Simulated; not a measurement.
# Lu4Pb4Cu4S4, r2SCAN: a self-consistent calculation at fixed positions

Program: an electronic-structure code (development build), plane waves with its own PAW datasets. The cell is a known structure type with other elements put in, then strained and with its atoms displaced. It was generated, and needn't be a real material.

## Input

Lengths are in Å, energies in eV and positions fractional. Keys for the starting density, mixing and convergence are left out.

```yaml
crystal:
  lattice:
    - [6.499739, 0.129789, 0.063319]
    - [0.155239, 7.690798, -0.087855]
    - [-0.584516, -0.097224, 7.379131]
  atoms:
    - { symbol: Lu, position: [0.350772, 0.032976, 0.225678] }
    - { symbol: Lu, position: [0.622162, 0.540942, 0.2837] }
    - { symbol: Lu, position: [0.632796, 0.000594, 0.786791] }
    - { symbol: Lu, position: [0.360516, 0.439687, 0.724179] }
    - { symbol: Pb, position: [0.132769, 0.393353, 0.247761] }
    - { symbol: Pb, position: [0.853744, 0.904164, 0.207395] }
    - { symbol: Pb, position: [0.881904, 0.600271, 0.717565] }
    - { symbol: Pb, position: [0.125496, 0.103833, 0.774553] }
    - { symbol: Cu, position: [0.082513, 0.650631, 0.051621] }
    - { symbol: Cu, position: [0.946788, 0.147653, 0.477056] }
    - { symbol: Cu, position: [0.911681, 0.322276, 0.994871] }
    - { symbol: Cu, position: [0.105674, 0.835375, 0.518117] }
    - { symbol: S, position: [0.609683, 0.254667, 0.00384] }
    - { symbol: S, position: [0.419786, 0.755208, 0.499823] }
    - { symbol: S, position: [0.430115, 0.732346, 0.991236] }
    - { symbol: S, position: [0.614265, 0.192822, 0.496865] }
kpoints:
  mp_grid: { grid: [3, 3, 3], shift: [0.0, 0.0, 0.0] }
magnetization:
  spin_polarized: false
scf:
  occupations: { method: fermi_dirac }
  lower_state_search: "off"
hamiltonian:
  pseudopotentials: { kind: paw }
  xc: r2scan
basis:
  ecutwfc: 500
```

## Result

- Free energy: -136815.7173 eV per cell, -8550.9823 eV per atom (its zero depends on the PAW datasets)
- Energy extrapolated to zero smearing: -136815.5921 eV per cell
- Valence electrons: 256
- k-points at the start of the run: 14
- Spin: not polarised

Electrons near each atom are the smooth valence density's integral over a sphere (radii in Å: Lu 1.40, Pb 1.40, Cu 1.40, S 1.32). The spheres may overlap, only waves up to 11 Å⁻¹ are summed, and the values aren't ionic charges.

| Atom | Electrons |
|---|---|
| Lu 1 | 22.68 |
| Lu 2 | 22.67 |
| Lu 3 | 22.79 |
| Lu 4 | 22.62 |
| Pb 5 | 12.26 |
| Pb 6 | 12.10 |
| Pb 7 | 12.02 |
| Pb 8 | 12.20 |
| Cu 9 | 18.52 |
| Cu 10 | 18.72 |
| Cu 11 | 18.92 |
| Cu 12 | 18.66 |
| S 13 | 5.62 |
| S 14 | 5.48 |
| S 15 | 5.33 |
| S 16 | 5.46 |

Long-wave Fourier components of the smooth valence density, as its integral over the cell times exp(-iG·r), in electrons:

| h k l | d, Å | Re | Im |
|---|---|---|---|
| 0 1 0 | 7.685 | 5.18 | -8.61 |
| 0 0 1 | 7.383 | 2.41 | -5.74 |
| 1 0 0 | 6.481 | 18.4 | -5.55 |
| 0 1 -1 | 5.387 | -26.7 | -8.05 |
| 0 1 1 | 5.263 | -8.16 | -1.90 |
| 1 1 0 | 5.051 | 6.89 | 0.64 |
| 1 0 -1 | 5.045 | 2.49 | 9.41 |
| 1 -1 0 | 4.863 | -5.20 | 2.00 |
| 1 0 1 | 4.713 | -1.15 | 2.72 |
| 1 1 -1 | 4.309 | 3.62 | 6.02 |
| 1 -1 -1 | 4.131 | -9.27 | 7.80 |
| 1 1 1 | 4.041 | -69.9 | 3.98 |
| 1 -1 1 | 3.995 | -61.2 | 3.87 |
| 0 2 0 | 3.842 | 37.8 | -11.0 |

This state isn't known to be the ground state.
